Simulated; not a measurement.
# Si2Ir2Gd, PBE: a self-consistent calculation at fixed positions

Program: an electronic-structure code (development build), plane waves with its own PAW datasets. The cell is a known structure type with other elements put in, then strained and with its atoms displaced. It was generated, and needn't be a real material.

## Input

Lengths are in Å, energies in eV and positions fractional. Keys for the starting density, mixing and convergence are left out.

```yaml
crystal:
  lattice:
    - [-7.5e-05, 4.040207, -6.3e-05]
    - [4.040072, -7.5e-05, -0.00047]
    - [2.020563, 2.020141, -4.850964]
  atoms:
    - { symbol: Si, position: [0.39251, 0.376965, 0.234376] }
    - { symbol: Si, position: [0.619346, 0.614274, 0.761993] }
    - { symbol: Ir, position: [0.733254, 0.264557, 0.497577] }
    - { symbol: Ir, position: [0.262778, 0.743102, 0.484532] }
    - { symbol: Gd, position: [0.001573, 0.006309, 0.989681] }
kpoints:
  mp_grid: { grid: [5, 5, 4], shift: [0.5, 0.5, 0.5] }
magnetization:
  spin_polarized: false
scf:
  occupations: { method: fermi_dirac }
  lower_state_search: "off"
hamiltonian:
  pseudopotentials: { kind: paw }
  xc: pbe
basis:
  ecutwfc: 420
```

## Result

- Free energy: -34472.3240 eV per cell, -6894.4648 eV per atom (its zero depends on the PAW datasets)
- Energy extrapolated to zero smearing: -34471.9051 eV per cell
- Valence electrons: 60
- k-points at the start of the run: 50
- Spin: not polarised

Electrons near each atom are the smooth valence density's integral over a sphere (radii in Å: Si 1.40, Ir 1.40, Gd 1.40). The spheres may overlap, only waves up to 11 Å⁻¹ are summed, and the values aren't ionic charges.

| Atom | Electrons |
|---|---|
| Si 1 | 4.29 |
| Si 2 | 4.15 |
| Ir 3 | 16.35 |
| Ir 4 | 16.34 |
| Gd 5 | 15.95 |

Long-wave Fourier components of the smooth valence density, as its integral over the cell times exp(-iG·r), in electrons:

| h k l | d, Å | Re | Im |
|---|---|---|---|
| 0 0 1 | 4.851 | -12.7 | -0.62 |
| 0 1 1 | 3.730 | 12.4 | 0.29 |
| 1 0 1 | 3.730 | 11.1 | 0.84 |
| 1 0 0 | 3.730 | 7.48 | -0.05 |
| 0 1 0 | 3.729 | 8.17 | -0.53 |
| 1 -1 0 | 2.857 | -6.77 | -0.53 |
| 1 1 1 | 2.857 | -7.01 | -0.70 |
| 0 1 2 | 2.525 | 7.13 | 0.62 |
| 1 0 2 | 2.525 | 9.40 | 1.03 |
| 1 0 -1 | 2.525 | 11.7 | -0.80 |
| 0 1 -1 | 2.524 | 9.97 | -0.95 |
| 1 -1 -1 | 2.462 | 24.2 | -0.60 |
| 1 1 2 | 2.462 | 24.3 | 2.28 |
| 1 -1 1 | 2.462 | 24.2 | 2.27 |

This state isn't known to be the ground state.
